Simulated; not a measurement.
# Cs3F6Tb, PBEsol: a self-consistent calculation at fixed positions

Program: an electronic-structure code (development build), plane waves with its own PAW datasets. The cell is a slab in vacuum. It was generated, and needn't be a real material.

## Input

Lengths are in Å, energies in eV and positions fractional. Keys for the starting density, mixing and convergence are left out.

```yaml
crystal:
  lattice:
    - [6.970749, 0.0, 0.0]
    - [-0.001235, -7.064886, 0.0]
    - [0.0, 0.0, 16.244793]
  atoms:
    - { symbol: Cs, position: [0.906893, 0.574847, 0.21543] }
    - { symbol: Cs, position: [0.411191, 0.086165, 0.210984] }
    - { symbol: Cs, position: [0.39612, 0.604387, 0.06123] }
    - { symbol: F, position: [0.898736, 0.087335, 0.190208] }
    - { symbol: F, position: [0.696494, 0.301501, 0.061724] }
    - { symbol: F, position: [0.403366, 0.576287, 0.246573] }
    - { symbol: F, position: [0.105232, 0.902567, 0.05637] }
    - { symbol: F, position: [0.109223, 0.303151, 0.061651] }
    - { symbol: F, position: [0.687348, 0.897091, 0.065937] }
    - { symbol: Tb, position: [0.904204, 0.088719, 0.06155] }
kpoints:
  mp_grid: { grid: [3, 3, 1], shift: [0.5, 0.5, 0.0] }
magnetization:
  spin_polarized: false
scf:
  occupations: { method: gaussian, width: 0.0311 }
  lower_state_search: "off"
hamiltonian:
  pseudopotentials: { kind: paw }
  xc: pbesol
basis:
  ecutwfc: 420
```

## Result

- Free energy: -31403.5119 eV per cell, -3140.3512 eV per atom (its zero depends on the PAW datasets)
- Energy extrapolated to zero smearing: -31403.4832 eV per cell
- Valence electrons: 88
- k-points at the start of the run: 5
- Spin: not polarised

Electrons near each atom are the smooth valence density's integral over a sphere (radii in Å: Cs 1.40, F 0.96, Tb 1.40). The spheres may overlap, only waves up to 11 Å⁻¹ are summed, and the values aren't ionic charges.

| Atom | Electrons |
|---|---|
| Cs 1 | 6.66 |
| Cs 2 | 6.66 |
| Cs 3 | 6.69 |
| F 4 | 6.69 |
| F 5 | 6.70 |
| F 6 | 6.61 |
| F 7 | 6.76 |
| F 8 | 6.70 |
| F 9 | 6.72 |
| Tb 10 | 17.55 |

Long-wave Fourier components of the smooth valence density, as its integral over the cell times exp(-iG·r), in electrons:

| h k l | d, Å | Re | Im |
|---|---|---|---|
| 0 0 1 | 16.245 | 57.8 | -50.9 |
| 0 0 2 | 8.122 | 12.2 | -48.4 |
| 0 1 0 | 7.065 | 14.6 | -10.3 |
| 1 0 0 | 6.971 | 13.6 | 9.66 |
| 0 1 1 | 6.479 | 12.1 | -14.9 |
| 0 1 -1 | 6.479 | 20.3 | -5.56 |
| 1 0 1 | 6.406 | 18.5 | 5.62 |
| 1 0 -1 | 6.406 | 10.9 | 14.3 |
| 0 0 3 | 5.415 | 5.23 | -25.4 |
| 0 1 2 | 5.331 | 3.61 | -21.2 |
| 0 1 -2 | 5.331 | 22.0 | 7.22 |
| 1 0 2 | 5.290 | 21.1 | -5.43 |
| 1 0 -2 | 5.290 | 2.24 | 19.3 |
| 1 -1 0 | 4.962 | 8.41 | 23.8 |

This state isn't known to be the ground state.
